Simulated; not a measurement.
# Mg4Ge2O8, PBE: a self-consistent calculation at fixed positions

Program: an electronic-structure code (development build), plane waves with its own PAW datasets. The cell is strained, with displaced atoms. It was generated, and needn't be a real material.

## Input

Lengths are in Å, energies in eV and positions fractional. Keys for the starting density, mixing and convergence are left out.

```yaml
crystal:
  lattice:
    - [-0.017014, 4.048272, 4.165193]
    - [4.090663, 0.033966, 4.114213]
    - [4.106422, 4.01305, 0.018208]
  atoms:
    - { symbol: Mg, position: [0.016734, 0.005275, 0.967588] }
    - { symbol: Mg, position: [0.474317, 0.987197, 0.020593] }
    - { symbol: Mg, position: [0.002557, 0.012041, 0.489283] }
    - { symbol: Mg, position: [0.005073, 0.460542, 0.020011] }
    - { symbol: Ge, position: [0.634049, 0.601892, 0.631317] }
    - { symbol: Ge, position: [0.367295, 0.424995, 0.351393] }
    - { symbol: O, position: [0.737176, 0.741945, 0.268908] }
    - { symbol: O, position: [0.250498, 0.744399, 0.271045] }
    - { symbol: O, position: [0.738242, 0.752863, 0.765034] }
    - { symbol: O, position: [0.734613, 0.240009, 0.250909] }
    - { symbol: O, position: [0.730001, 0.232736, 0.78229] }
    - { symbol: O, position: [0.266382, 0.265296, 0.738571] }
    - { symbol: O, position: [0.267372, 0.750128, 0.744109] }
    - { symbol: O, position: [0.255702, 0.261163, 0.242798] }
kpoints:
  mp_grid: { grid: [4, 4, 4], shift: [0.0, 0.5, 0.5] }
magnetization:
  spin_polarized: false
scf:
  occupations: { method: fermi_dirac }
  lower_state_search: "off"
hamiltonian:
  pseudopotentials: { kind: paw }
  xc: pbe
basis:
  ecutwfc: 420
```

## Result

- Free energy: -20833.8561 eV per cell, -1488.1326 eV per atom (its zero depends on the PAW datasets)
- Energy extrapolated to zero smearing: -20833.8561 eV per cell
- Valence electrons: 116
- k-points at the start of the run: 32
- Spin: not polarised

Electrons near each atom are the smooth valence density's integral over a sphere (radii in Å: Mg 1.40, Ge 1.40, O 0.95). The spheres may overlap, only waves up to 11 Å⁻¹ are summed, and the values aren't ionic charges.

| Atom | Electrons |
|---|---|
| Mg 1 | 9.87 |
| Mg 2 | 10.16 |
| Mg 3 | 9.80 |
| Mg 4 | 9.99 |
| Ge 5 | 15.03 |
| Ge 6 | 15.64 |
| O 7 | 5.85 |
| O 8 | 6.12 |
| O 9 | 5.78 |
| O 10 | 5.83 |
| O 11 | 5.87 |
| O 12 | 5.83 |
| O 13 | 5.85 |
| O 14 | 5.83 |

Long-wave Fourier components of the smooth valence density, as the integral over the cell of the density times exp(-iG·r), in electrons:

| h k l | d, Å | Re | Im |
|---|---|---|---|
| 1 0 0 | 4.754 | -2.10 | -2.52 |
| 1 1 1 | 4.728 | -1.91 | -1.28 |
| 0 0 1 | 4.699 | 1.64 | -1.74 |
| 0 1 0 | 4.676 | -2.86 | -0.60 |
| 1 1 0 | 4.130 | 3.95 | -3.57 |
| 0 1 1 | 4.107 | 2.76 | -1.31 |
| 1 0 1 | 4.013 | -3.17 | -0.39 |
| 1 0 -1 | 2.924 | 18.3 | -1.53 |
| 2 1 1 | 2.903 | -18.7 | 2.63 |
| 1 2 1 | 2.901 | -17.5 | 3.61 |
| 1 -1 0 | 2.871 | 17.7 | 3.82 |
| 1 1 2 | 2.870 | -18.5 | 2.07 |
| 0 1 -1 | 2.854 | 17.7 | -6.35 |
| 2 1 0 | 2.500 | 22.9 | -2.26 |

This state isn't known to be the ground state.
